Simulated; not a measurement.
# F5TiRb2K, a composed functional +U: a self-consistent calculation at fixed positions

Program: an electronic-structure code (development build), plane waves with its own PAW datasets. The cell is a crystal's, with a point defect. It was generated, and needn't be a real material.

## Input

Lengths are in Å, energies in eV and positions fractional. Keys for the starting density, mixing and convergence are left out.

```yaml
crystal:
  lattice:
    - [-0.068166, 4.43472, 4.502038]
    - [4.431247, -0.016206, 4.450079]
    - [4.441378, 4.392892, -0.026337]
  atoms:
    - { symbol: F, position: [0.774336, 0.226443, 0.232625] }
    - { symbol: F, position: [0.227251, 0.779302, 0.226319] }
    - { symbol: F, position: [0.233782, 0.781066, 0.767641] }
    - { symbol: F, position: [0.224638, 0.220149, 0.792142] }
    - { symbol: F, position: [0.766901, 0.799072, 0.226124] }
    - { symbol: Ti, position: [0.979396, 0.010994, 0.985594] }
    - { symbol: Rb, position: [0.258079, 0.237684, 0.243719] }
    - { symbol: Rb, position: [0.746717, 0.740901, 0.767407] }
    - { symbol: K, position: [0.479721, 0.517092, 0.514962] }
kpoints:
  mp_grid: { grid: [4, 4, 4], shift: [0.0, 0.5, 0.5] }
magnetization:
  spin_polarized: false
scf:
  occupations: { method: methfessel_paxton, width: 0.1172 }
  lower_state_search: "off"
hamiltonian:
  pseudopotentials: { kind: paw }
  xc: { exchange: slater, correlation: lyp }
  hubbard:
    projectors: all-electron-ortho-atomic
    sites: [{ species: Ti, l: d, u_eff: 1.24 }]
total_charge: 2
basis:
  ecutwfc: 420
```

## Result

- Free energy: -14108.5368 eV per cell, -1567.6152 eV per atom (its zero depends on the PAW datasets)
- Energy extrapolated to zero smearing: -14108.5368 eV per cell
- Valence electrons: 72
- k-points at the start of the run: 32
- Spin: not polarised

Electrons near each atom are the smooth valence density's integral over a sphere (radii in Å: F 0.96, Ti 1.40, Rb 1.40, K 1.40). The spheres may overlap, only waves up to 11 Å⁻¹ are summed, and the values aren't ionic charges.

| Atom | Electrons |
|---|---|
| F 1 | 6.55 |
| F 2 | 6.53 |
| F 3 | 6.58 |
| F 4 | 6.57 |
| F 5 | 6.59 |
| Ti 6 | 10.76 |
| Rb 7 | 7.36 |
| Rb 8 | 7.36 |
| K 9 | 7.88 |

Eigenvalues of the Hubbard occupation matrices (for one spin):

- Ti 6 3d: 0.15 0.16 0.18 0.22 0.27

Long-wave Fourier components of the smooth valence density, as its integral over the cell times exp(-iG·r), in electrons:

| h k l | d, Å | Re | Im |
|---|---|---|---|
| 1 0 0 | 5.212 | 6.09 | -6.38 |
| 0 0 1 | 5.147 | 8.31 | -5.34 |
| 0 1 0 | 5.133 | 9.02 | 6.41 |
| 1 1 1 | 5.108 | 6.46 | -5.16 |
| 1 1 0 | 4.489 | 10.4 | -0.46 |
| 0 1 1 | 4.470 | 9.79 | -2.95 |
| 1 0 1 | 4.422 | 22.5 | 0.07 |
| 1 0 -1 | 3.195 | 5.45 | 0.98 |
| 1 -1 0 | 3.164 | 16.2 | 0.99 |
| 2 1 1 | 3.159 | 16.3 | 0.62 |
| 0 1 -1 | 3.141 | 17.1 | 1.40 |
| 1 2 1 | 3.140 | 6.00 | 2.25 |
| 1 1 2 | 3.123 | 15.8 | -1.94 |
| 2 1 0 | 2.722 | -1.48 | -4.58 |

This state isn't known to be the ground state.
